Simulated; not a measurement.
# Se4I2La2, a composed functional +U: a self-consistent calculation at fixed positions

Program: an electronic-structure code (development build), plane waves with its own PAW datasets. The cell is a known structure type with other elements put in, then strained and with its atoms displaced. It was generated, and needn't be a real material.

## Input

Lengths are in Å, energies in eV and positions fractional. Keys for the starting density, mixing and convergence are left out.

```yaml
crystal:
  lattice:
    - [4.176318, -0.03776, 0.024183]
    - [2.199803, -12.248187, -0.171153]
    - [-0.02425, -0.062148, -4.367597]
  atoms:
    - { symbol: Se, position: [0.990665, 0.120709, 0.785881] }
    - { symbol: Se, position: [0.015625, 0.856536, 0.326091] }
    - { symbol: Se, position: [0.567517, 0.865028, 0.816472] }
    - { symbol: Se, position: [0.328843, 0.135781, 0.299152] }
    - { symbol: I, position: [0.232339, 0.410447, 0.690145] }
    - { symbol: I, position: [0.658885, 0.618561, 0.187514] }
    - { symbol: La, position: [0.157765, 0.651367, 0.790478] }
    - { symbol: La, position: [0.789081, 0.3554, 0.18859] }
kpoints:
  mp_grid: { grid: [5, 2, 4], shift: [0.5, 0.5, 0.0] }
magnetization:
  spin_polarized: false
scf:
  occupations: { method: fermi_dirac }
  lower_state_search: "off"
hamiltonian:
  pseudopotentials: { kind: paw }
  xc: { exchange: { slater: 0.64, b88: 0.36 }, correlation: pbe }
  hubbard:
    projectors: all-electron-ortho-atomic
    sites: [{ species: I, l: p, u_eff: 5.47 }]
basis:
  ecutwfc: 420
```

## Result

- Free energy: -48550.3841 eV per cell, -6068.7980 eV per atom (its zero depends on the PAW datasets)
- Energy extrapolated to zero smearing: -48550.3157 eV per cell
- Valence electrons: 120
- k-points at the start of the run: 20
- Spin: not polarised

Electrons near each atom are the smooth valence density's integral over a sphere (radii in Å: Se 1.40, I 1.40, La 1.40). The spheres may overlap, only waves up to 11 Å⁻¹ are summed, and the values aren't ionic charges.

| Atom | Electrons |
|---|---|
| Se 1 | 14.73 |
| Se 2 | 14.68 |
| Se 3 | 14.67 |
| Se 4 | 14.76 |
| I 5 | 15.38 |
| I 6 | 15.44 |
| La 7 | 8.36 |
| La 8 | 8.21 |

Eigenvalues of the Hubbard occupation matrices (for one spin):

- I 5 5p: 0.84 0.85 0.87
- I 6 5p: 0.82 0.83 0.86

Long-wave Fourier components of the smooth valence density, as its integral over the cell times exp(-iG·r), in electrons:

| h k l | d, Å | Re | Im |
|---|---|---|---|
| 0 1 0 | 12.224 | 3.52 | 4.11 |
| 0 2 0 | 6.112 | -3.51 | -1.52 |
| 0 0 1 | 4.366 | 2.54 | 1.02 |
| 0 1 1 | 4.150 | 1.77 | 5.86 |
| 1 1 0 | 4.129 | -9.60 | -8.81 |
| 1 0 0 | 4.104 | 7.13 | -7.66 |
| 0 3 0 | 4.075 | -20.4 | -7.40 |
| 0 1 -1 | 4.074 | -7.15 | 5.01 |
| 1 2 0 | 3.744 | -3.75 | -2.43 |
| 1 -1 0 | 3.689 | 21.9 | 4.64 |
| 0 2 1 | 3.603 | -12.3 | -0.79 |
| 0 2 -1 | 3.504 | 10.1 | -13.6 |
| 1 3 0 | 3.205 | -26.5 | -2.43 |
| 1 -2 0 | 3.147 | 0.63 | -2.96 |

This state isn't known to be the ground state.
